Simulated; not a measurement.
# NdAu, PBE: a self-consistent calculation at fixed positions

Program: an electronic-structure code (development build), plane waves with its own PAW datasets. The cell is strained, with displaced atoms. It was generated, and needn't be a real material.

## Input

Lengths are in Å, energies in eV and positions fractional. Keys for the starting density, mixing and convergence are left out.

```yaml
crystal:
  lattice:
    - [3.454929, 0.089537, 0.058204]
    - [0.089537, 3.706471, 0.036831]
    - [0.058204, 0.036831, 3.514587]
  atoms:
    - { symbol: Nd, position: [0.503457, 0.503486, 0.502973] }
    - { symbol: Au, position: [0.012242, 0.986768, 0.925582] }
kpoints:
  mp_grid: { grid: [5, 5, 5], shift: [0.5, 0.5, 0.0] }
magnetization:
  spin_polarized: false
scf:
  occupations: { method: fermi_dirac }
  lower_state_search: "off"
hamiltonian:
  pseudopotentials: { kind: paw }
  xc: pbe
basis:
  ecutwfc: 420
```

## Result

- Free energy: -20479.9792 eV per cell, -10239.9896 eV per atom (its zero depends on the PAW datasets)
- Energy extrapolated to zero smearing: -20479.6993 eV per cell
- Valence electrons: 33
- k-points at the start of the run: 63
- Spin: not polarised

Electrons near each atom are the smooth valence density's integral over a sphere (radii in Å: Nd 1.40, Au 1.40). The spheres may overlap, only waves up to 11 Å⁻¹ are summed, and the values aren't ionic charges.

| Atom | Electrons |
|---|---|
| Nd 1 | 11.66 |
| Au 2 | 17.98 |

Long-wave Fourier components of the smooth valence density, as its integral over the cell times exp(-iG·r), in electrons:

| h k l | d, Å | Re | Im |
|---|---|---|---|
| 0 1 0 | 3.702 | 5.44 | 1.33 |
| 0 0 1 | 3.513 | 4.01 | 6.16 |
| 1 0 0 | 3.450 | 5.40 | -0.85 |
| 1 1 0 | 2.589 | 15.4 | -0.17 |
| 0 1 1 | 2.573 | 13.7 | 5.03 |
| 0 1 -1 | 2.524 | 14.1 | -3.69 |
| 1 0 1 | 2.503 | 14.0 | 3.48 |
| 1 -1 0 | 2.464 | 14.3 | -1.52 |
| 1 0 -1 | 2.422 | 12.7 | -4.84 |
| 1 1 1 | 2.123 | 3.10 | 3.74 |
| 1 1 -1 | 2.047 | 3.05 | -3.15 |
| 1 -1 1 | 2.027 | 3.43 | 2.21 |
| 1 -1 -1 | 2.007 | 2.39 | -4.17 |
| 0 2 0 | 1.851 | 8.49 | 0.91 |

This state isn't known to be the ground state.
